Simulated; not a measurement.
# CsP3Zn4, PBE: a self-consistent calculation at fixed positions

Program: an electronic-structure code (development build), plane waves with its own PAW datasets. The cell matches entry 4326067 of the Crystallography Open Database, at 0.994 times its volume per atom.

## Input

Lengths are in Å, energies in eV and positions fractional. Keys for the starting density, mixing and convergence are left out.

```yaml
crystal:
  lattice:
    - [4.077195, 0.0, 0.0]
    - [0.0, 4.077195, 0.0]
    - [0.0, 0.0, 10.312101]
  atoms:
    - { symbol: Cs, position: [0.0, 0.0, 0.5] }
    - { symbol: P, position: [0.5, 0.5, 0.27771] }
    - { symbol: P, position: [0.5, 0.5, 0.72229] }
    - { symbol: P, position: [0.0, 0.0, 0.0] }
    - { symbol: Zn, position: [0.0, 0.5, 0.15339] }
    - { symbol: Zn, position: [0.5, 0.0, 0.15339] }
    - { symbol: Zn, position: [0.0, 0.5, 0.84661] }
    - { symbol: Zn, position: [0.5, 0.0, 0.84661] }
kpoints:
  mp_grid: { grid: [5, 5, 2], shift: [0.0, 0.0, 0.5] }
magnetization:
  spin_polarized: false
scf:
  occupations: { method: fermi_dirac }
  lower_state_search: "off"
hamiltonian:
  pseudopotentials: { kind: paw }
  xc: pbe
basis:
  ecutwfc: 420
```

## Result

- Free energy: -21216.4640 eV per cell, -2652.0580 eV per atom (its zero depends on the PAW datasets)
- Energy extrapolated to zero smearing: -21216.4539 eV per cell
- Valence electrons: 72
- k-points at the start of the run: 6
- Spin: not polarised

Electrons near each atom are the smooth valence density's integral over a sphere (radii in Å: Cs 1.40, P 1.39, Zn 1.40). The spheres may overlap, only waves up to 11 Å⁻¹ are summed, and the values aren't ionic charges.

| Atom | Electrons |
|---|---|
| Cs 1 | 6.72 |
| P 2 | 4.55 |
| P 3 | 4.55 |
| P 4 | 4.68 |
| Zn 5 | 11.33 |
| Zn 6 | 11.33 |
| Zn 7 | 11.33 |
| Zn 8 | 11.33 |

Long-wave Fourier components of the smooth valence density, as its integral over the cell times exp(-iG·r), in electrons:

| h k l | d, Å | Re | Im |
|---|---|---|---|
| 0 0 1 | 10.312 | 21.3 | 0.00 |
| 0 0 2 | 5.156 | -11.9 | 0.00 |
| 0 1 0 | 4.077 | 1.65 | 0.00 |
| 1 0 0 | 4.077 | 1.65 | 0.00 |
| 0 1 1 | 3.792 | -0.69 | 0.00 |
| 0 1 -1 | 3.792 | -0.69 | 0.00 |
| 1 0 1 | 3.792 | -0.69 | 0.00 |
| 1 0 -1 | 3.792 | -0.69 | 0.00 |
| 0 0 3 | 3.437 | -34.0 | 0.00 |
| 0 1 2 | 3.198 | 9.33 | 0.00 |
| 0 1 -2 | 3.198 | 9.33 | 0.00 |
| 1 0 2 | 3.198 | 9.33 | 0.00 |
| 1 0 -2 | 3.198 | 9.33 | 0.00 |
| 1 1 0 | 2.883 | -25.2 | 0.00 |

This state isn't known to be the ground state.
